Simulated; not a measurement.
# Sr2H2I2, a composed functional: a self-consistent calculation at fixed positions

Program: an electronic-structure code (development build), plane waves with its own PAW datasets. The cell is strained, with displaced atoms. It was generated, and needn't be a real material.

## Input

Lengths are in Å, energies in eV and positions fractional. Keys for the starting density, mixing and convergence are left out.

```yaml
crystal:
  lattice:
    - [4.362129, -0.041987, -0.010754]
    - [-0.041987, 4.393717, -0.017973]
    - [-0.020789, -0.034746, 8.506284]
  atoms:
    - { symbol: Sr, position: [0.99749, 0.51974, 0.189768] }
    - { symbol: Sr, position: [0.473326, 0.016227, 0.79421] }
    - { symbol: H, position: [0.056808, 0.028021, 0.966491] }
    - { symbol: H, position: [0.499286, 0.485342, 0.996325] }
    - { symbol: I, position: [0.981959, 0.439471, 0.696787] }
    - { symbol: I, position: [0.504101, 0.952291, 0.282435] }
kpoints:
  mp_grid: { grid: [4, 4, 2], shift: [0.0, 0.5, 0.5] }
magnetization:
  spin_polarized: false
scf:
  occupations: { method: fermi_dirac, width: 0.0489 }
  lower_state_search: "off"
hamiltonian:
  pseudopotentials: { kind: paw }
  xc: { exchange: { b88: 0.52, rpw86: 0.48 }, correlation: pbe }
basis:
  ecutwfc: 420
```

## Result

- Free energy: -22274.8604 eV per cell, -3712.4767 eV per atom (its zero depends on the PAW datasets)
- Energy extrapolated to zero smearing: -22274.8604 eV per cell
- Valence electrons: 56
- k-points at the start of the run: 16
- Spin: not polarised

Electrons near each atom are the smooth valence density's integral over a sphere (radii in Å: Sr 1.40, H 0.66, I 1.40). The spheres may overlap, only waves up to 11 Å⁻¹ are summed, and the values aren't ionic charges.

| Atom | Electrons |
|---|---|
| Sr 1 | 8.02 |
| Sr 2 | 8.05 |
| H 3 | 0.62 |
| H 4 | 0.61 |
| I 5 | 15.21 |
| I 6 | 15.22 |

Long-wave Fourier components of the smooth valence density, as its integral over the cell times exp(-iG·r), in electrons:

| h k l | d, Å | Re | Im |
|---|---|---|---|
| 0 0 1 | 8.506 | -0.63 | 0.01 |
| 0 1 0 | 4.393 | 0.37 | -1.12 |
| 1 0 0 | 4.362 | -0.06 | 0.48 |
| 0 0 2 | 4.253 | -30.0 | -3.45 |
| 0 1 -1 | 3.916 | -8.47 | 11.5 |
| 0 1 1 | 3.890 | 10.0 | -10.3 |
| 1 0 -1 | 3.889 | -1.13 | -13.7 |
| 1 0 1 | 3.873 | -0.90 | 11.4 |
| 1 -1 0 | 3.125 | -27.8 | 3.94 |
| 0 1 -2 | 3.068 | 0.70 | -16.0 |
| 1 1 0 | 3.066 | -26.8 | -7.83 |
| 1 0 -2 | 3.053 | 0.65 | 15.1 |
| 0 1 2 | 3.043 | -5.10 | 15.8 |
| 1 0 2 | 3.037 | 3.05 | -16.6 |

This state isn't known to be the ground state.
